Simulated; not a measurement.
# SrPb3, PBE: a self-consistent calculation at fixed positions

Program: an electronic-structure code (development build), plane waves with its own PAW datasets. The cell matches entry 1523436 of the Crystallography Open Database, at 1.009 times its volume per atom.

## Input

Lengths are in Å, energies in eV and positions fractional. Keys for the starting density, mixing and convergence are left out.

```yaml
crystal:
  lattice:
    - [4.980471, 0.0, 0.0]
    - [0.0, 4.980471, 0.0]
    - [0.0, 0.0, 5.039655]
  atoms:
    - { symbol: Sr, position: [0.0, 0.0, 0.0] }
    - { symbol: Pb, position: [0.5, 0.5, 0.0] }
    - { symbol: Pb, position: [0.0, 0.5, 0.5] }
    - { symbol: Pb, position: [0.5, 0.0, 0.5] }
kpoints:
  mp_grid: { grid: [4, 4, 4], shift: [0.5, 0.5, 0.0] }
magnetization:
  spin_polarized: false
scf:
  occupations: { method: fermi_dirac }
  lower_state_search: "off"
hamiltonian:
  pseudopotentials: { kind: paw }
  xc: pbe
basis:
  ecutwfc: 420
```

## Result

- Free energy: -39264.9257 eV per cell, -9816.2314 eV per atom (its zero depends on the PAW datasets)
- Energy extrapolated to zero smearing: -39264.9024 eV per cell
- Valence electrons: 52
- k-points at the start of the run: 9
- Spin: not polarised

Electrons near each atom are the smooth valence density's integral over a sphere (radii in Å: Sr 1.40, Pb 1.40). The spheres may overlap, only waves up to 11 Å⁻¹ are summed, and the values aren't ionic charges.

| Atom | Electrons |
|---|---|
| Sr 1 | 8.07 |
| Pb 2 | 12.01 |
| Pb 3 | 12.00 |
| Pb 4 | 12.00 |

Long-wave Fourier components of the smooth valence density, as its integral over the cell times exp(-iG·r), in electrons:

| h k l | d, Å | Re | Im |
|---|---|---|---|
| 0 0 1 | 5.040 | -3.71 | 0.00 |
| 0 1 0 | 4.981 | -3.72 | 0.00 |
| 1 0 0 | 4.981 | -3.72 | 0.00 |
| 0 1 1 | 3.542 | -3.29 | 0.00 |
| 0 1 -1 | 3.542 | -3.29 | 0.00 |
| 1 0 1 | 3.542 | -3.29 | 0.00 |
| 1 0 -1 | 3.542 | -3.29 | 0.00 |
| 1 1 0 | 3.522 | -3.27 | 0.00 |
| 1 -1 0 | 3.522 | -3.27 | 0.00 |
| 1 1 1 | 2.887 | 25.8 | 0.00 |
| 1 1 -1 | 2.887 | 25.8 | 0.00 |
| 1 -1 1 | 2.887 | 25.8 | 0.00 |
| 1 -1 -1 | 2.887 | 25.8 | 0.00 |
| 0 0 2 | 2.520 | 21.8 | 0.00 |

This state isn't known to be the ground state.
